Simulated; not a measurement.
# Pd3Dy, PBE: a self-consistent calculation at fixed positions

Program: an electronic-structure code (development build), plane waves with its own PAW datasets. The cell is a known structure type with other elements put in, at an estimated volume. It was generated, and needn't be a real material.

## Input

Lengths are in Å, energies in eV and positions fractional. Keys for the starting density, mixing and convergence are left out.

```yaml
crystal:
  lattice:
    - [4.19332869, 0.0, 0.0]
    - [0.0, 4.19332869, 0.0]
    - [0.0, 0.0, 4.19332869]
  atoms:
    - { symbol: Pd, position: [0.0, 0.5, 0.5] }
    - { symbol: Pd, position: [0.5, 0.0, 0.5] }
    - { symbol: Pd, position: [0.5, 0.5, 0.0] }
    - { symbol: Dy, position: [0.0, 0.0, 0.0] }
kpoints:
  mp_grid: { grid: [4, 4, 4], shift: [0.0, 0.0, 0.0] }
magnetization:
  spin_polarized: true
scf:
  occupations: { method: fermi_dirac }
hamiltonian:
  pseudopotentials: { kind: paw }
  xc: pbe
basis:
  ecutwfc: 420
```

## Result

- Free energy: -31527.1178 eV per cell, -7881.7794 eV per atom (its zero depends on the PAW datasets)
- Energy extrapolated to zero smearing: -31527.0169 eV per cell
- Valence electrons: 74
- k-points at the start of the run: 36 (the crystal's symmetry wasn't imposed)
- Spin: collinear
- Total spin moment of the cell: about 4.8 μB

Electrons near each atom are the smooth valence density's integral over a sphere (radii in Å: Pd 1.40, Dy 1.40). The spheres may overlap, only waves up to 11 Å⁻¹ are summed, and the values aren't ionic charges. The spin moments are the program's own, from other spheres that don't overlap.

| Atom | Electrons | Spin moment, μB |
|---|---|---|
| Pd 1 | 17.24 | 0.01 |
| Pd 2 | 17.24 | 0.01 |
| Pd 3 | 17.24 | 0.01 |
| Dy 4 | 17.86 | 4.79 |

Long-wave Fourier components of the smooth valence density, as its integral over the cell times exp(-iG·r), in electrons:

| h k l | d, Å | Re | Im |
|---|---|---|---|
| 0 0 1 | 4.193 | 0.94 | 0.00 |
| 0 1 0 | 4.193 | 0.94 | 0.00 |
| 1 0 0 | 4.193 | 0.94 | 0.00 |
| 0 1 1 | 2.965 | 0.89 | 0.00 |
| 0 1 -1 | 2.965 | 0.90 | 0.00 |
| 1 0 1 | 2.965 | 0.89 | 0.00 |
| 1 0 -1 | 2.965 | 0.90 | 0.00 |
| 1 1 0 | 2.965 | 0.89 | 0.00 |
| 1 -1 0 | 2.965 | 0.90 | 0.00 |
| 1 1 1 | 2.421 | 39.0 | 0.00 |
| 1 1 -1 | 2.421 | 39.0 | 0.00 |
| 1 -1 1 | 2.421 | 39.0 | 0.00 |
| 1 -1 -1 | 2.421 | 39.0 | 0.00 |
| 0 0 2 | 2.097 | 32.9 | 0.00 |

This state isn't known to be the ground state. An open f shell has many self-consistent states, and a run often ends in a higher one.
